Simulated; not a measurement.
# Cu5Y, r2SCAN: a self-consistent calculation at fixed positions

Program: an electronic-structure code (development build), plane waves with its own PAW datasets. The cell is strained, with displaced atoms. It was generated, and needn't be a real material.

## Input

Lengths are in Å, energies in eV and positions fractional. Keys for the starting density, mixing and convergence are left out.

```yaml
crystal:
  lattice:
    - [2.560122, 4.411654, 0.024911]
    - [-2.562975, 4.413301, 0.059435]
    - [-0.028518, 0.040226, 4.220244]
  atoms:
    - { symbol: Cu, position: [0.338616, 0.322618, 0.000291] }
    - { symbol: Cu, position: [0.689715, 0.663825, 0.991702] }
    - { symbol: Cu, position: [0.50391, 0.510588, 0.503795] }
    - { symbol: Cu, position: [0.495514, 0.989298, 0.498756] }
    - { symbol: Cu, position: [0.007416, 0.50639, 0.492933] }
    - { symbol: "Y", position: [0.003355, 0.999683, 0.014994] }
kpoints:
  mp_grid: { grid: [4, 4, 4], shift: [0.0, 0.0, 0.0] }
magnetization:
  spin_polarized: false
scf:
  occupations: { method: gaussian, width: 0.1495 }
  lower_state_search: "off"
hamiltonian:
  pseudopotentials: { kind: paw }
  xc: r2scan
basis:
  ecutwfc: 500
```

## Result

- Free energy: -37016.7074 eV per cell, -6169.4512 eV per atom (its zero depends on the PAW datasets)
- Energy extrapolated to zero smearing: -37016.6773 eV per cell
- Valence electrons: 106
- k-points at the start of the run: 36
- Spin: not polarised

Electrons near each atom are the smooth valence density's integral over a sphere (radii in Å: Cu 1.40, Y 1.40). The spheres may overlap, only waves up to 11 Å⁻¹ are summed, and the values aren't ionic charges.

| Atom | Electrons |
|---|---|
| Cu 1 | 18.63 |
| Cu 2 | 18.66 |
| Cu 3 | 18.64 |
| Cu 4 | 18.68 |
| Cu 5 | 18.69 |
| Y 6 | 8.74 |

Long-wave Fourier components of the smooth valence density, as its integral over the cell times exp(-iG·r), in electrons:

| h k l | d, Å | Re | Im |
|---|---|---|---|
| 0 1 0 | 4.431 | -25.2 | 2.24 |
| 1 0 0 | 4.429 | -24.3 | 0.33 |
| 1 1 0 | 4.412 | -28.2 | -0.93 |
| 0 0 1 | 4.219 | -9.32 | -0.32 |
| 0 1 1 | 3.089 | 5.29 | -3.89 |
| 1 1 1 | 3.079 | 3.96 | 2.35 |
| 1 0 -1 | 3.058 | 7.60 | 3.46 |
| 1 0 1 | 3.052 | 6.00 | 0.14 |
| 0 1 -1 | 3.024 | 6.52 | -2.48 |
| 1 1 -1 | 3.021 | 2.46 | 1.98 |
| 1 -1 0 | 2.561 | 17.4 | -2.47 |
| 1 2 0 | 2.551 | 17.7 | -1.93 |
| 2 1 0 | 2.550 | 17.2 | 1.21 |
| 0 2 0 | 2.216 | 26.7 | -2.09 |

This state isn't known to be the ground state.
